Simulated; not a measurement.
# Sn3NiSr, a composed functional: a self-consistent calculation at fixed positions

Program: an electronic-structure code (development build), plane waves with its own PAW datasets. The cell is strained, with displaced atoms. It was generated, and needn't be a real material.

## Input

Lengths are in Å, energies in eV and positions fractional. Keys for the starting density, mixing and convergence are left out.

```yaml
crystal:
  lattice:
    - [-0.02579, 4.740485, 0.093364]
    - [4.796721, -0.02579, 0.037225]
    - [2.342743, 2.250196, -5.308244]
  atoms:
    - { symbol: Sn, position: [0.762075, 0.263792, 0.501029], spin: 0.0 }
    - { symbol: Sn, position: [0.273109, 0.723553, 0.513146], spin: 0.0 }
    - { symbol: Sn, position: [0.430076, 0.387204, 0.128307], spin: 0.0 }
    - { symbol: Ni, position: [0.703004, 0.662254, 0.70366], spin: 2.0 }
    - { symbol: Sr, position: [0.024334, 0.979525, 0.974913], spin: 0.0 }
kpoints:
  mp_grid: { grid: [3, 2, 2], shift: [0, 0, 0] }
magnetization:
  spin_polarized: true
scf:
  occupations: { method: fermi_dirac }
hamiltonian:
  pseudopotentials: { kind: paw }
  xc:
    exchange: pbe
    correlation: pbe
    exx: { coeff: 0.331, omega: 0.156 }
basis:
  ecutwfc: 420
```

## Result

The hybrid ran on the mesh above. Its free energy and density were then corrected to a 4×4×4 mesh, by adding the change that a PBE run showed between the two meshes.

- Free energy: -27475.8097 eV per cell, -5495.1619 eV per atom (its zero depends on the PAW datasets)
- Valence electrons: 70
- k-points at the start of the run: 8
- Spin: collinear, with every site's spin moment under 0.01 μB

Electrons near each atom are the smooth valence density's integral over a sphere (radii in Å: Sn 1.40, Ni 1.38, Sr 1.40). The spheres may overlap, only waves up to 11 Å⁻¹ are summed, and the values aren't ionic charges.

| Atom | Electrons |
|---|---|
| Sn 1 | 12.25 |
| Sn 2 | 12.27 |
| Sn 3 | 12.31 |
| Ni 4 | 17.89 |
| Sr 5 | 8.00 |

Long-wave Fourier components of the smooth valence density, as the integral over the cell of the density times exp(-iG·r), in electrons:

| h k l | d, Å | Re | Im |
|---|---|---|---|
| 0 0 1 | 5.370 | -12.4 | 9.64 |
| 0 1 0 | 4.406 | -12.5 | 7.33 |
| 1 0 0 | 4.399 | -8.43 | 9.71 |
| 0 1 1 | 4.353 | -12.9 | -8.88 |
| 1 0 1 | 4.272 | -14.9 | -5.10 |
| 1 -1 0 | 3.390 | 10.1 | -4.86 |
| 1 1 1 | 3.352 | 8.84 | -0.33 |
| 1 0 -1 | 2.912 | 15.2 | -8.81 |
| 1 1 0 | 2.895 | 14.3 | -4.19 |
| 0 1 -1 | 2.891 | 19.5 | -4.28 |
| 1 -1 -1 | 2.889 | 19.2 | -11.0 |
| 0 1 2 | 2.847 | 10.4 | 2.31 |
| 1 -1 1 | 2.844 | 22.4 | 3.07 |
| 1 0 2 | 2.803 | 9.70 | -0.41 |

This state isn't known to be the ground state.
